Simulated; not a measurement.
# Eu2CdSe4, r2SCAN: a self-consistent calculation at fixed positions

Program: an electronic-structure code (development build), plane waves with its own PAW datasets. The cell is a known structure type with other elements put in, at an estimated volume. It was generated, and needn't be a real material.

## Input

Lengths are in Å, energies in eV and positions fractional. Keys for the starting density, mixing and convergence are left out.

```yaml
crystal:
  lattice:
    - [0.0, 6.265753, 0.0]
    - [6.265753, 0.0, 0.0]
    - [3.132877, 3.132877, -5.660079]
  atoms:
    - { symbol: Eu, position: [0.5, 0.5, 0.0] }
    - { symbol: Eu, position: [0.75, 0.25, 0.5] }
    - { symbol: Cd, position: [0.0, 0.0, 0.0] }
    - { symbol: Se, position: [0.4, 0.41, 0.72] }
    - { symbol: Se, position: [0.59, 0.12, 0.28] }
    - { symbol: Se, position: [0.88, 0.87, 0.72] }
    - { symbol: Se, position: [0.13, 0.6, 0.28] }
kpoints:
  mp_grid: { grid: [4, 4, 3], shift: [0.0, 0.0, 0.5] }
magnetization:
  spin_polarized: false
scf:
  occupations: { method: fermi_dirac }
  lower_state_search: standard
hamiltonian:
  pseudopotentials: { kind: paw }
  xc: r2scan
basis:
  ecutwfc: 500
```

## Result

- Free energy: -47734.5473 eV per cell, -6819.2210 eV per atom (its zero depends on the PAW datasets)
- Energy extrapolated to zero smearing: -47734.5424 eV per cell
- Valence electrons: 118
- k-points at the start of the run: 26
- Spin: not polarised

Electrons near each atom are the smooth valence density's integral over a sphere (radii in Å: Eu 1.40, Cd 1.40, Se 1.40). The spheres may overlap, only waves up to 11 Å⁻¹ are summed, and the values aren't ionic charges.

| Atom | Electrons |
|---|---|
| Eu 1 | 14.88 |
| Eu 2 | 14.95 |
| Cd 3 | 18.48 |
| Se 4 | 15.19 |
| Se 5 | 15.19 |
| Se 6 | 15.19 |
| Se 7 | 15.19 |

Long-wave Fourier components of the smooth valence density, as its integral over the cell times exp(-iG·r), in electrons:

| h k l | d, Å | Re | Im |
|---|---|---|---|
| 0 0 1 | 5.660 | 6.76 | 0.01 |
| 0 1 0 | 5.482 | 0.22 | -12.3 |
| 0 1 1 | 5.482 | 0.22 | 12.3 |
| 1 0 0 | 5.482 | 0.22 | 12.3 |
| 1 0 1 | 5.482 | 0.22 | -12.3 |
| 1 1 1 | 4.431 | 16.6 | 0.00 |
| 1 -1 0 | 4.431 | 16.6 | 0.00 |
| 1 1 0 | 3.489 | 36.2 | 46.8 |
| 1 1 2 | 3.489 | 36.2 | -46.8 |
| 1 -1 1 | 3.489 | 36.1 | 46.8 |
| 1 -1 -1 | 3.489 | 36.1 | -46.8 |
| 0 1 2 | 3.232 | 7.66 | -10.9 |
| 1 0 2 | 3.232 | 7.66 | 10.9 |
| 0 1 -1 | 3.232 | 7.66 | 10.9 |

This state isn't known to be the ground state.
